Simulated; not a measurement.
# Hf2Ni4Sn2, PBE: a self-consistent calculation at fixed positions

Program: an electronic-structure code (development build), plane waves with its own PAW datasets. The cell is strained, with displaced atoms. It was generated, and needn't be a real material.

## Input

Lengths are in Å, energies in eV and positions fractional. Keys for the starting density, mixing and convergence are left out.

```yaml
crystal:
  lattice:
    - [-3.044903, 0.00302, 3.050899]
    - [3.036231, -0.003934, 3.042227]
    - [-0.006954, 6.124157, -0.000913]
  atoms:
    - { symbol: Hf, position: [0.979894, 0.987073, 0.466397] }
    - { symbol: Hf, position: [0.529081, 0.476868, 0.95271] }
    - { symbol: Ni, position: [0.015387, 0.544356, 0.273115] }
    - { symbol: Ni, position: [0.483208, 0.951813, 0.755579] }
    - { symbol: Ni, position: [0.998592, 0.527684, 0.756951] }
    - { symbol: Ni, position: [0.484302, 0.962826, 0.323371] }
    - { symbol: Sn, position: [0.992719, 0.060787, 0.013012] }
    - { symbol: Sn, position: [0.537075, 0.548248, 0.508226] }
kpoints:
  mp_grid: { grid: [4, 4, 3], shift: [0.5, 0.0, 0.5] }
magnetization:
  spin_polarized: false
scf:
  occupations: { method: fermi_dirac }
  lower_state_search: "off"
hamiltonian:
  pseudopotentials: { kind: paw }
  xc: pbe
basis:
  ecutwfc: 420
```

## Result

- Free energy: -66848.9495 eV per cell, -8356.1187 eV per atom (its zero depends on the PAW datasets)
- Energy extrapolated to zero smearing: -66848.8889 eV per cell
- Valence electrons: 152
- k-points at the start of the run: 24
- Spin: not polarised

Electrons near each atom are the smooth valence density's integral over a sphere (radii in Å: Hf 1.40, Ni 1.38, Sn 1.40). The spheres may overlap, only waves up to 11 Å⁻¹ are summed, and the values aren't ionic charges.

| Atom | Electrons |
|---|---|
| Hf 1 | 24.63 |
| Hf 2 | 24.40 |
| Ni 3 | 18.16 |
| Ni 4 | 18.19 |
| Ni 5 | 18.12 |
| Ni 6 | 18.45 |
| Sn 7 | 12.65 |
| Sn 8 | 13.08 |

Long-wave Fourier components of the smooth valence density, as the integral over the cell of the density times exp(-iG·r), in electrons:

| h k l | d, Å | Re | Im |
|---|---|---|---|
| 0 0 1 | 6.124 | -9.10 | 3.49 |
| 1 0 0 | 4.310 | 0.56 | 4.84 |
| 0 1 0 | 4.298 | -0.39 | 13.2 |
| 1 0 1 | 3.527 | -15.7 | -12.0 |
| 1 0 -1 | 3.522 | -12.0 | 12.1 |
| 0 1 -1 | 3.521 | -24.7 | -2.22 |
| 0 1 1 | 3.515 | -23.0 | -22.3 |
| 0 0 2 | 3.062 | -1.84 | 32.2 |
| 1 1 0 | 3.047 | -2.29 | -6.68 |
| 1 -1 0 | 3.041 | -4.22 | -1.31 |
| 1 1 -1 | 2.728 | 1.99 | -0.84 |
| 1 1 1 | 2.727 | 11.7 | -2.00 |
| 1 -1 1 | 2.726 | 5.66 | -4.00 |
| 1 -1 -1 | 2.721 | 3.74 | -3.20 |

This state isn't known to be the ground state. Spin polarisation was switched off, and a magnetic state may lie much lower.
